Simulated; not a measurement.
# SmFe3, PBE +U: a self-consistent calculation at fixed positions

Program: an electronic-structure code (development build), plane waves with its own PAW datasets. The cell is a known structure type with other elements put in, at an estimated volume. It was generated, and needn't be a real material.

## Input

Lengths are in Å, energies in eV and positions fractional. Keys for the starting density, mixing and convergence are left out.

```yaml
crystal:
  lattice:
    - [0.0, 3.48646143, 3.48646143]
    - [3.48646143, 0.0, 3.48646143]
    - [3.48646143, 3.48646143, 0.0]
  atoms:
    - { symbol: Sm, position: [0.0, 0.0, 0.0], spin: 5.0 }
    - { symbol: Fe, position: [0.5, 0.5, 0.5], spin: 4.0 }
    - { symbol: Fe, position: [0.25, 0.25, 0.25], spin: 4.0 }
    - { symbol: Fe, position: [0.75, 0.75, 0.75], spin: 4.0 }
kpoints:
  mp_grid: { grid: [5, 5, 5], shift: [0.0, 0.0, 0.0] }
magnetization:
  spin_polarized: true
scf:
  occupations: { method: fermi_dirac, width: 0.0525 }
  lower_state_search: full
hamiltonian:
  pseudopotentials: { kind: paw }
  xc: pbe
  hubbard:
    projectors: all-electron-ortho-atomic
    sites:
      - { species: Fe, l: d, u_eff: 5.79 }
      - { species: Sm, l: f, u_eff: 2.95 }
basis:
  ecutwfc: 420
```

## Result

- Free energy: -21676.5061 eV per cell, -5419.1265 eV per atom (its zero depends on the PAW datasets)
- Energy extrapolated to zero smearing: -21676.4927 eV per cell
- Valence electrons: 64
- k-points at the start of the run: 63 (the crystal's symmetry wasn't imposed)
- Spin: collinear
- Total spin moment of the cell: about 3.1 μB

Electrons near each atom are the smooth valence density's integral over a sphere (radii in Å: Sm 1.40, Fe 1.40). The spheres may overlap, only waves up to 11 Å⁻¹ are summed, and the values aren't ionic charges. The spin moments are the program's own, from other spheres that don't overlap.

| Atom | Electrons | Spin moment, μB |
|---|---|---|
| Sm 1 | 13.80 | 5.72 |
| Fe 2 | 15.12 | -2.92 |
| Fe 3 | 15.19 | -2.90 |
| Fe 4 | 15.18 | 2.98 |

Long-wave Fourier components of the smooth valence density, as its integral over the cell times exp(-iG·r), in electrons:

| h k l | d, Å | Re | Im |
|---|---|---|---|
| 0 1 0 | 4.026 | -2.08 | 0.00 |
| 1 0 0 | 4.026 | -2.08 | -0.01 |
| 0 0 1 | 4.026 | -2.10 | 0.00 |
| 1 1 1 | 4.026 | -2.09 | 0.00 |
| 1 1 0 | 3.486 | -2.37 | 0.00 |
| 0 1 1 | 3.486 | -2.38 | -0.01 |
| 1 0 1 | 3.486 | -2.38 | 0.01 |
| 1 -1 0 | 2.465 | 37.4 | -0.02 |
| 0 1 -1 | 2.465 | 37.4 | 0.01 |
| 1 0 -1 | 2.465 | 37.4 | -0.01 |
| 1 2 1 | 2.465 | 37.4 | 0.01 |
| 2 1 1 | 2.465 | 37.4 | -0.01 |
| 1 1 2 | 2.465 | 37.3 | 0.00 |
| 0 2 1 | 2.102 | -3.20 | -0.03 |

This state isn't known to be the ground state. An open f shell has many self-consistent states, and a run often ends in a higher one.
